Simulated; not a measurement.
# Ce2Cd6, PBE: a self-consistent calculation at fixed positions

Program: an electronic-structure code (development build), plane waves with its own PAW datasets. The cell is a known structure type with other elements put in, at an estimated volume. It was generated, and needn't be a real material.

## Input

Lengths are in Å, energies in eV and positions fractional. Keys for the starting density, mixing and convergence are left out.

```yaml
crystal:
  lattice:
    - [6.71084772, 0.0, 0.0]
    - [-3.35542336, 5.81176674, 0.0]
    - [0.0, 0.0, 5.01912235]
  atoms:
    - { symbol: Ce, position: [0.3333, 0.6667, 0.25], spin: 1.0 }
    - { symbol: Ce, position: [0.6666, 0.3333, 0.75], spin: -1.0 }
    - { symbol: Cd, position: [0.833, 0.666, 0.25], spin: 0.0 }
    - { symbol: Cd, position: [0.167, 0.833, 0.75], spin: 0.0 }
    - { symbol: Cd, position: [0.334, 0.167, 0.25], spin: 0.0 }
    - { symbol: Cd, position: [0.167, 0.334, 0.75], spin: 0.0 }
    - { symbol: Cd, position: [0.833, 0.167, 0.25], spin: 0.0 }
    - { symbol: Cd, position: [0.666, 0.833, 0.75], spin: 0.0 }
kpoints:
  mp_grid: { grid: [3, 3, 4], shift: [0.0, 0.0, 0.5] }
magnetization:
  spin_polarized: true
scf:
  occupations: { method: fermi_dirac }
hamiltonian:
  pseudopotentials: { kind: paw }
  xc: pbe
basis:
  ecutwfc: 420
```

## Result

- Free energy: -62679.6911 eV per cell, -7834.9614 eV per atom (its zero depends on the PAW datasets)
- Energy extrapolated to zero smearing: -62679.4266 eV per cell
- Valence electrons: 144
- k-points at the start of the run: 10
- Spin: collinear
- Total spin moment of the cell: about 0.0 μB

Electrons near each atom are the smooth valence density's integral over a sphere (radii in Å: Ce 1.40, Cd 1.40). The spheres may overlap, only waves up to 11 Å⁻¹ are summed, and the values aren't ionic charges. The spin moments are the program's own, from other spheres that don't overlap.

| Atom | Electrons | Spin moment, μB |
|---|---|---|
| Ce 1 | 9.35 | 0.85 |
| Ce 2 | 9.35 | -0.85 |
| Cd 3 | 18.77 | 0.00 |
| Cd 4 | 18.77 | 0.00 |
| Cd 5 | 18.77 | 0.00 |
| Cd 6 | 18.77 | 0.00 |
| Cd 7 | 18.77 | 0.00 |
| Cd 8 | 18.77 | 0.00 |

Long-wave Fourier components of the smooth valence density, as the integral over the cell of the density times exp(-iG·r), in electrons:

| h k l | d, Å | Re | Im |
|---|---|---|---|
| 0 1 0 | 5.812 | 8.44 | 0.00 |
| 1 0 0 | 5.812 | 8.44 | 0.00 |
| 1 -1 0 | 5.812 | 8.44 | 0.00 |
| 0 1 1 | 3.799 | -15.8 | 0.00 |
| 0 1 -1 | 3.799 | 15.8 | 0.00 |
| 1 0 1 | 3.799 | 15.8 | 0.00 |
| 1 0 -1 | 3.799 | -15.8 | 0.00 |
| 1 -1 1 | 3.799 | -15.8 | 0.00 |
| 1 -1 -1 | 3.799 | 15.8 | 0.00 |
| 1 1 0 | 3.355 | -18.2 | 0.00 |
| 1 -2 0 | 3.355 | -18.2 | 0.00 |
| 2 -1 0 | 3.355 | -18.2 | 0.01 |
| 0 2 0 | 2.906 | -43.6 | 0.00 |
| 2 0 0 | 2.906 | -43.6 | 0.00 |

This state isn't known to be the ground state. An open f shell has many self-consistent states, and a run often ends in a higher one.
